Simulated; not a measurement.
# Yb2Se6La2, r2SCAN: a self-consistent calculation at fixed positions

Program: an electronic-structure code (development build), plane waves with its own PAW datasets. The cell is a crystal's, with a point defect. It was generated, and needn't be a real material.

## Input

Lengths are in Å, energies in eV and positions fractional. Keys for the starting density, mixing and convergence are left out.

```yaml
crystal:
  lattice:
    - [4.021253, -0.005016, -0.016556]
    - [2.0187, -6.46352, 0.010258]
    - [0.040142, 0.027921, -9.764298]
  atoms:
    - { symbol: Yb, position: [0.006392, 0.969949, 0.003746] }
    - { symbol: Se, position: [0.004079, 0.994656, 0.501441] }
    - { symbol: Yb, position: [0.363191, 0.281559, 0.942549] }
    - { symbol: Se, position: [0.627023, 0.713139, 0.431631] }
    - { symbol: Se, position: [0.651093, 0.713352, 0.062409] }
    - { symbol: Se, position: [0.35599, 0.294441, 0.564868] }
    - { symbol: Se, position: [0.031869, 0.861542, 0.75434] }
    - { symbol: Se, position: [0.938129, 0.166216, 0.242011] }
    - { symbol: La, position: [0.747903, 0.492933, 0.74619] }
    - { symbol: La, position: [0.253214, 0.505838, 0.249794] }
kpoints:
  mp_grid: { grid: [5, 3, 2], shift: [0.0, 0.0, 0.0] }
magnetization:
  spin_polarized: false
scf:
  occupations: { method: fermi_dirac }
  lower_state_search: standard
hamiltonian:
  pseudopotentials: { kind: paw }
  xc: r2scan
basis:
  ecutwfc: 500
```

## Result

- Free energy: -73018.9018 eV per cell, -7301.8902 eV per atom (its zero depends on the PAW datasets)
- Energy extrapolated to zero smearing: -73018.7968 eV per cell
- Valence electrons: 166
- k-points at the start of the run: 16
- Spin: not polarised

Electrons near each atom are the smooth valence density's integral over a sphere (radii in Å: Yb 1.40, Se 1.40, La 1.40). The spheres may overlap, only waves up to 11 Å⁻¹ are summed, and the values aren't ionic charges.

| Atom | Electrons |
|---|---|
| Yb 1 | 22.42 |
| Se 2 | 14.72 |
| Yb 3 | 22.23 |
| Se 4 | 14.99 |
| Se 5 | 15.22 |
| Se 6 | 14.98 |
| Se 7 | 15.11 |
| Se 8 | 15.11 |
| La 9 | 8.25 |
| La 10 | 8.21 |

Long-wave Fourier components of the smooth valence density, as the integral over the cell of the density times exp(-iG·r), in electrons:

| h k l | d, Å | Re | Im |
|---|---|---|---|
| 0 0 1 | 9.764 | 16.1 | 1.52 |
| 0 1 0 | 6.461 | 20.6 | -3.83 |
| 0 1 -1 | 5.402 | 5.81 | -4.54 |
| 0 1 1 | 5.374 | 8.37 | -2.20 |
| 0 0 2 | 4.882 | 35.4 | 1.98 |
| 0 1 -2 | 3.906 | 17.5 | 0.91 |
| 0 1 2 | 3.884 | 19.9 | -1.32 |
| 1 1 0 | 3.842 | 17.4 | 7.69 |
| 1 0 0 | 3.837 | 18.7 | -3.45 |
| 1 1 1 | 3.583 | -19.8 | 6.30 |
| 1 0 1 | 3.583 | 16.8 | -3.57 |
| 1 1 -1 | 3.568 | 22.7 | 8.95 |
| 1 0 -1 | 3.559 | -8.57 | -2.64 |
| 0 0 3 | 3.255 | 8.78 | 3.53 |

This state isn't known to be the ground state.
